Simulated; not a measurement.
# GeSrP2O8, r2SCAN with spin-orbit coupling: a self-consistent calculation at fixed positions

Program: an electronic-structure code (development build), plane waves with its own PAW datasets. The cell is strained, with displaced atoms. It was generated, and needn't be a real material.

## Input

Lengths are in Å, energies in eV and positions fractional. Keys for the starting density, mixing and convergence are left out.

```yaml
crystal:
  lattice:
    - [4.035907, 2.620461, 0.004427]
    - [4.044463, -2.633734, 0.004056]
    - [0.52743, -0.001417, -7.613915]
  atoms:
    - { symbol: Ge, position: [0.000159, 0.00521, 0.004619] }
    - { symbol: Sr, position: [0.001413, 0.002504, 0.499695] }
    - { symbol: P, position: [0.366107, 0.365365, 0.797913] }
    - { symbol: P, position: [0.632994, 0.63535, 0.205751] }
    - { symbol: O, position: [0.23668, 0.22942, 0.952896] }
    - { symbol: O, position: [0.763414, 0.762577, 0.045164] }
    - { symbol: O, position: [0.313954, 0.31333, 0.601223] }
    - { symbol: O, position: [0.689792, 0.695562, 0.396177] }
    - { symbol: O, position: [0.736783, 0.229216, 0.813123] }
    - { symbol: O, position: [0.766668, 0.269685, 0.189824] }
    - { symbol: O, position: [0.277873, 0.755504, 0.18549] }
    - { symbol: O, position: [0.233846, 0.722081, 0.819776] }
kpoints:
  mp_grid: { grid: [4, 4, 3], shift: [0.0, 0.0, 0.5] }
magnetization:
  noncollinear: true
  spin_orbit: true
scf:
  occupations: { method: fermi_dirac }
hamiltonian:
  pseudopotentials: { kind: paw_fr }
  xc: r2scan
basis:
  ecutwfc: 500
```

## Result

- Free energy: -13926.1007 eV per cell, -1160.5084 eV per atom (its zero depends on the PAW datasets)
- Energy extrapolated to zero smearing: -13926.1007 eV per cell
- Valence electrons: 82
- k-points at the start of the run: 26
- Spin: spinor wavefunctions, with every site's spin moment under 0.01 μB

Electrons near each atom are the smooth valence density's integral over a sphere (radii in Å: Ge 1.40, Sr 1.40, P 1.39, O 0.95). The spheres may overlap, only waves up to 11 Å⁻¹ are summed, and the values aren't ionic charges.

| Atom | Electrons |
|---|---|
| Ge 1 | 13.80 |
| Sr 2 | 7.90 |
| P 3 | 8.71 |
| P 4 | 8.93 |
| O 5 | 5.95 |
| O 6 | 5.92 |
| O 7 | 5.82 |
| O 8 | 5.85 |
| O 9 | 5.85 |
| O 10 | 5.87 |
| O 11 | 5.91 |
| O 12 | 5.89 |

Long-wave Fourier components of the smooth valence density, as the integral over the cell of the density times exp(-iG·r), in electrons:

| h k l | d, Å | Re | Im |
|---|---|---|---|
| 0 0 1 | 7.614 | 17.5 | -0.53 |
| 0 1 0 | 4.408 | 10.5 | -0.29 |
| 1 0 0 | 4.395 | 10.5 | 0.04 |
| 1 1 0 | 4.031 | 18.6 | -0.20 |
| 0 1 1 | 3.878 | 19.6 | -0.09 |
| 1 0 1 | 3.869 | 19.5 | -0.20 |
| 0 0 2 | 3.807 | 9.87 | 0.01 |
| 0 1 -1 | 3.755 | -4.33 | 0.20 |
| 1 0 -1 | 3.747 | -4.02 | -0.33 |
| 1 1 1 | 3.667 | -3.28 | -0.79 |
| 1 1 -1 | 3.466 | 19.8 | -0.21 |
| 0 1 2 | 2.936 | 13.3 | -0.15 |
| 1 0 2 | 2.932 | 13.2 | -0.75 |
| 1 1 2 | 2.867 | -4.59 | -1.04 |

This state isn't known to be the ground state.
